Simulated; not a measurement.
# As4Pa2, r2SCAN with spin-orbit coupling: a self-consistent calculation at fixed positions

Program: an electronic-structure code (development build), plane waves with its own PAW datasets. The cell matches entry 8000223 of the Crystallography Open Database, at 0.997 times its volume per atom.

## Input

Lengths are in Å, energies in eV and positions fractional. Keys for the starting density, mixing and convergence are left out.

```yaml
crystal:
  lattice:
    - [3.963724, 0.0, 0.0]
    - [0.0, 3.963724, 0.0]
    - [0.0, 0.0, 8.118243]
  atoms:
    - { symbol: As, position: [0.0, 0.5, 0.33] }
    - { symbol: As, position: [0.5, 0.0, 0.67] }
    - { symbol: As, position: [0.0, 0.0, 0.0] }
    - { symbol: As, position: [0.5, 0.5, 0.0] }
    - { symbol: Pa, position: [0.0, 0.5, 0.735] }
    - { symbol: Pa, position: [0.5, 0.0, 0.265] }
kpoints:
  mp_grid: { grid: [5, 5, 3], shift: [0.5, 0.5, 0.5] }
magnetization:
  noncollinear: true
  spin_orbit: true
scf:
  occupations: { method: fermi_dirac }
hamiltonian:
  pseudopotentials: { kind: paw_fr }
  xc: r2scan
basis:
  ecutwfc: 500
```

## Result

- Free energy: -46706.5810 eV per cell, -7784.4302 eV per atom (its zero depends on the PAW datasets)
- Energy extrapolated to zero smearing: -46706.5218 eV per cell
- Valence electrons: 86
- k-points at the start of the run: 12
- Spin: spinor wavefunctions, with every site's spin moment under 0.01 μB

Electrons near each atom are the smooth valence density's integral over a sphere (radii in Å: As 1.40, Pa 1.40). The spheres may overlap, only waves up to 11 Å⁻¹ are summed, and the values aren't ionic charges.

| Atom | Electrons |
|---|---|
| As 1 | 14.35 |
| As 2 | 14.35 |
| As 3 | 14.26 |
| As 4 | 14.26 |
| Pa 5 | 9.70 |
| Pa 6 | 9.70 |

Long-wave Fourier components of the smooth valence density, as its integral over the cell times exp(-iG·r), in electrons:

| h k l | d, Å | Re | Im |
|---|---|---|---|
| 0 0 1 | 8.118 | 12.5 | 0.00 |
| 0 0 2 | 4.059 | -3.21 | 0.00 |
| 0 1 1 | 3.562 | 0.00 | 7.54 |
| 0 1 -1 | 3.562 | 0.00 | -7.54 |
| 1 0 1 | 3.562 | 0.00 | -7.54 |
| 1 0 -1 | 3.562 | 0.00 | 7.54 |
| 0 1 2 | 2.836 | 0.00 | -15.1 |
| 0 1 -2 | 2.836 | 0.00 | 15.1 |
| 1 0 2 | 2.836 | 0.00 | 15.1 |
| 1 0 -2 | 2.836 | 0.00 | -15.1 |
| 1 1 0 | 2.803 | -8.07 | 0.00 |
| 1 -1 0 | 2.803 | -8.07 | 0.00 |
| 0 0 3 | 2.706 | 39.4 | 0.00 |
| 1 1 1 | 2.649 | 28.0 | 0.00 |

This state isn't known to be the ground state.
